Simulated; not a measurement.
# Sr2H2Ge2Ga2RhCe2In8, PBE: a self-consistent calculation at fixed positions

Program: an electronic-structure code (development build), plane waves with its own PAW datasets. The cell is a stack of two films. It was generated, and needn't be a real material.

## Input

Lengths are in Å, energies in eV and positions fractional. Keys for the starting density, mixing and convergence are left out.

```yaml
crystal:
  lattice:
    - [4.524074, -0.031789, 0.041068]
    - [0.03446, -4.856656, 0.094284]
    - [0.182232, -0.385933, 18.997754]
  atoms:
    - { symbol: Sr, position: [0.018998, 0.792521, 0.150746] }
    - { symbol: Sr, position: [0.53517, 0.809467, 0.332918] }
    - { symbol: H, position: [0.021103, 0.724191, 0.032449] }
    - { symbol: H, position: [0.53822, 0.699418, 0.215439] }
    - { symbol: Ge, position: [0.533357, 0.241672, 0.095972] }
    - { symbol: Ge, position: [0.038669, 0.273367, 0.272948] }
    - { symbol: Ga, position: [0.036907, 0.362276, 0.026503] }
    - { symbol: Ga, position: [0.516206, 0.34931, 0.210564] }
    - { symbol: Rh, position: [0.834567, 0.467935, 0.405875] }
    - { symbol: Ce, position: [0.835321, 0.46888, 0.59463] }
    - { symbol: Ce, position: [0.847046, 0.474234, 0.8356] }
    - { symbol: In, position: [0.832101, 0.9703, 0.718344] }
    - { symbol: In, position: [0.322115, 0.467826, 0.719913] }
    - { symbol: In, position: [0.835145, 0.955456, 0.476112] }
    - { symbol: In, position: [0.336828, 0.464233, 0.478205] }
    - { symbol: In, position: [0.804113, 0.96108, 0.958813] }
    - { symbol: In, position: [0.337131, 0.472155, 0.958246] }
    - { symbol: In, position: [0.336142, 0.963467, 0.592096] }
    - { symbol: In, position: [0.328462, 0.967039, 0.845213] }
kpoints:
  mp_grid: { grid: [4, 4, 1], shift: [0.0, 0.0, 0.5] }
magnetization:
  spin_polarized: false
scf:
  occupations: { method: fermi_dirac }
  lower_state_search: "off"
hamiltonian:
  pseudopotentials: { kind: paw }
  xc: pbe
basis:
  ecutwfc: 420
```

## Result

- Free energy: -87613.1611 eV per cell, -4611.2190 eV per atom (its zero depends on the PAW datasets)
- Energy extrapolated to zero smearing: -87612.8738 eV per cell
- Valence electrons: 221
- k-points at the start of the run: 10
- Spin: not polarised

Electrons near each atom are the smooth valence density's integral over a sphere (radii in Å: Sr 1.40, H 0.66, Ge 1.40, Ga 1.40, Rh 1.40, Ce 1.40, In 1.40). The spheres may overlap, only waves up to 11 Å⁻¹ are summed, and the values aren't ionic charges.

| Atom | Electrons |
|---|---|
| Sr 1 | 8.07 |
| Sr 2 | 8.21 |
| H 3 | 0.68 |
| H 4 | 0.68 |
| Ge 5 | 13.04 |
| Ge 6 | 12.86 |
| Ga 7 | 13.02 |
| Ga 8 | 12.33 |
| Rh 9 | 16.30 |
| Ce 10 | 9.38 |
| Ce 11 | 9.41 |
| In 12 | 11.45 |
| In 13 | 11.51 |
| In 14 | 11.53 |
| In 15 | 11.60 |
| In 16 | 11.53 |
| In 17 | 12.06 |
| In 18 | 11.49 |
| In 19 | 11.50 |

Long-wave Fourier components of the smooth valence density, as its integral over the cell times exp(-iG·r), in electrons:

| h k l | d, Å | Re | Im |
|---|---|---|---|
| 0 0 1 | 18.984 | 0.57 | -0.89 |
| 0 0 2 | 9.492 | 12.6 | 4.25 |
| 0 0 3 | 6.328 | -0.33 | -3.93 |
| 0 1 0 | 4.853 | -20.7 | -26.2 |
| 0 1 1 | 4.747 | -15.9 | 0.98 |
| 0 0 4 | 4.746 | 15.4 | 12.3 |
| 0 1 -1 | 4.658 | 21.6 | -29.8 |
| 1 0 0 | 4.523 | 3.81 | 7.04 |
| 1 0 1 | 4.418 | 7.32 | -9.93 |
| 0 1 2 | 4.392 | -16.2 | -5.17 |
| 1 0 -1 | 4.382 | -12.3 | -10.1 |
| 0 1 -2 | 4.254 | 5.94 | 9.17 |
| 1 0 2 | 4.112 | -2.93 | 13.7 |
| 1 0 -2 | 4.055 | 15.8 | -5.38 |

This state isn't known to be the ground state.
